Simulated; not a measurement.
# Na2S4Sb2, PBE: a self-consistent calculation at fixed positions

Program: an electronic-structure code (development build), plane waves with its own PAW datasets. The cell matches entry 1530128 of the Crystallography Open Database, at 0.977 times its volume per atom.

## Input

Lengths are in Å, energies in eV and positions fractional. Keys for the starting density, mixing and convergence are left out.

```yaml
crystal:
  lattice:
    - [5.783489, 0.0, 0.0]
    - [-0.007066, 5.780512, 0.0]
    - [-2.699504, -2.704972, 5.60136]
  atoms:
    - { symbol: Na, position: [0.3684, 0.6338, 0.7495] }
    - { symbol: Na, position: [0.6316, 0.3662, 0.2505] }
    - { symbol: S, position: [0.3091, 0.1319, 0.7399] }
    - { symbol: S, position: [0.6909, 0.8681, 0.2601] }
    - { symbol: Sb, position: [0.10271, 0.89721, 0.25] }
    - { symbol: Sb, position: [0.89729, 0.10279, 0.75] }
    - { symbol: S, position: [0.1319, 0.3093, 0.2406] }
    - { symbol: S, position: [0.8681, 0.6907, 0.7594] }
kpoints:
  mp_grid: { grid: [4, 4, 3], shift: [0.5, 0.5, 0.5] }
magnetization:
  spin_polarized: false
scf:
  occupations: { method: fermi_dirac }
  lower_state_search: "off"
hamiltonian:
  pseudopotentials: { kind: paw }
  xc: pbe
basis:
  ecutwfc: 420
```

## Result

- Free energy: -19555.4892 eV per cell, -2444.4361 eV per atom (its zero depends on the PAW datasets)
- Energy extrapolated to zero smearing: -19555.4891 eV per cell
- Valence electrons: 72
- k-points at the start of the run: 24
- Spin: not polarised

Electrons near each atom are the smooth valence density's integral over a sphere (radii in Å: Na 1.40, S 1.32, Sb 1.40). The spheres may overlap, only waves up to 11 Å⁻¹ are summed, and the values aren't ionic charges.

| Atom | Electrons |
|---|---|
| Na 1 | 8.26 |
| Na 2 | 8.26 |
| S 3 | 5.36 |
| S 4 | 5.36 |
| Sb 5 | 13.05 |
| Sb 6 | 13.05 |
| S 7 | 5.36 |
| S 8 | 5.36 |

Long-wave Fourier components of the smooth valence density, as the integral over the cell of the density times exp(-iG·r), in electrons:

| h k l | d, Å | Re | Im |
|---|---|---|---|
| 0 0 1 | 5.601 | -0.09 | 0.00 |
| 1 0 0 | 5.209 | 11.5 | 0.00 |
| 0 1 0 | 5.205 | 11.7 | 0.00 |
| 1 0 -1 | 5.068 | 1.69 | 0.00 |
| 0 1 -1 | 5.067 | -1.50 | 0.00 |
| 1 -1 0 | 4.091 | 11.4 | 0.00 |
| 1 1 -1 | 4.081 | -0.24 | 0.00 |
| 1 1 0 | 3.375 | 21.3 | 0.00 |
| 1 -1 1 | 3.304 | -20.9 | 0.00 |
| 1 -1 -1 | 3.303 | 20.9 | 0.00 |
| 1 1 -2 | 3.227 | -20.7 | 0.00 |
| 1 0 1 | 3.186 | 0.42 | 0.00 |
| 0 1 1 | 3.184 | -0.49 | 0.00 |
| 0 1 -2 | 3.090 | -6.06 | 0.00 |

This state isn't known to be the ground state.
